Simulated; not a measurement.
# Mg2Cr4O8, BLYP: a self-consistent calculation at fixed positions

Program: an electronic-structure code (development build), plane waves with its own PAW datasets. The cell is strained, with displaced atoms. It was generated, and needn't be a real material.

## Input

Lengths are in Å, energies in eV and positions fractional. Keys for the starting density, mixing and convergence are left out.

```yaml
crystal:
  lattice:
    - [-0.228387, 3.91118, 4.137797]
    - [4.212068, -0.331813, 4.241224]
    - [4.064942, 3.86748, -0.184687]
  atoms:
    - { symbol: Mg, position: [0.157395, 0.1086, 0.127766] }
    - { symbol: Mg, position: [0.914295, 0.864407, 0.8782] }
    - { symbol: Cr, position: [0.45293, 0.504493, 0.566317], spin: 3.0 }
    - { symbol: Cr, position: [0.001417, 0.493411, 0.554882], spin: 3.0 }
    - { symbol: Cr, position: [0.53209, 0.481534, 0.992913], spin: 3.0 }
    - { symbol: Cr, position: [0.523053, 0.970056, 0.51122], spin: 3.0 }
    - { symbol: O, position: [0.273465, 0.225563, 0.294834] }
    - { symbol: O, position: [0.317278, 0.747762, 0.738362] }
    - { symbol: O, position: [0.25349, 0.256609, 0.725377] }
    - { symbol: O, position: [0.738338, 0.288948, 0.73094] }
    - { symbol: O, position: [0.729218, 0.262863, 0.285998] }
    - { symbol: O, position: [0.720154, 0.761633, 0.726595] }
    - { symbol: O, position: [0.306752, 0.67903, 0.282882] }
    - { symbol: O, position: [0.720426, 0.776348, 0.306547] }
kpoints:
  mp_grid: { grid: [4, 4, 4], shift: [0.0, 0.5, 0.5] }
magnetization:
  spin_polarized: true
scf:
  occupations: { method: fermi_dirac, width: 0.0855 }
hamiltonian:
  pseudopotentials: { kind: paw }
  xc: blyp
basis:
  ecutwfc: 420
```

## Result

- Free energy: -21954.7138 eV per cell, -1568.1938 eV per atom (its zero depends on the PAW datasets)
- Energy extrapolated to zero smearing: -21954.7082 eV per cell
- Valence electrons: 124
- k-points at the start of the run: 32
- Spin: collinear
- Total spin moment of the cell: about 6.0 μB

Electrons near each atom are the smooth valence density's integral over a sphere (radii in Å: Mg 1.40, Cr 1.40, O 0.95). The spheres may overlap, only waves up to 11 Å⁻¹ are summed, and the values aren't ionic charges. The spin moments are the program's own, from other spheres that don't overlap.

| Atom | Electrons | Spin moment, μB |
|---|---|---|
| Mg 1 | 9.79 | 0.00 |
| Mg 2 | 9.33 | 0.00 |
| Cr 3 | 14.87 | -1.77 |
| Cr 4 | 14.19 | 2.11 |
| Cr 5 | 14.02 | 2.22 |
| Cr 6 | 15.62 | 1.88 |
| O 7 | 5.77 | 0.01 |
| O 8 | 5.93 | -0.01 |
| O 9 | 5.87 | 0.03 |
| O 10 | 5.80 | 0.01 |
| O 11 | 5.68 | 0.02 |
| O 12 | 5.93 | 0.03 |
| O 13 | 5.78 | -0.04 |
| O 14 | 5.82 | 0.06 |

Long-wave Fourier components of the smooth valence density, as its integral over the cell times exp(-iG·r), in electrons:

| h k l | d, Å | Re | Im |
|---|---|---|---|
| 0 1 0 | 5.070 | -13.9 | 1.17 |
| 1 0 0 | 4.899 | -18.9 | -1.56 |
| 0 0 1 | 4.827 | -18.2 | 10.1 |
| 1 1 1 | 4.549 | 16.9 | -1.28 |
| 1 1 0 | 4.273 | -0.30 | -1.65 |
| 0 1 1 | 4.239 | -1.72 | -11.2 |
| 1 0 1 | 4.036 | 1.96 | 1.50 |
| 1 -1 0 | 3.066 | 14.7 | 3.68 |
| 1 0 -1 | 3.046 | 13.8 | 0.70 |
| 0 1 -1 | 3.043 | 13.9 | 5.74 |
| 1 2 1 | 2.974 | -13.5 | 7.70 |
| 2 1 1 | 2.836 | -14.4 | 6.46 |
| 1 1 2 | 2.798 | -14.3 | 5.66 |
| 1 2 0 | 2.620 | -28.6 | -3.65 |

This state isn't known to be the ground state.
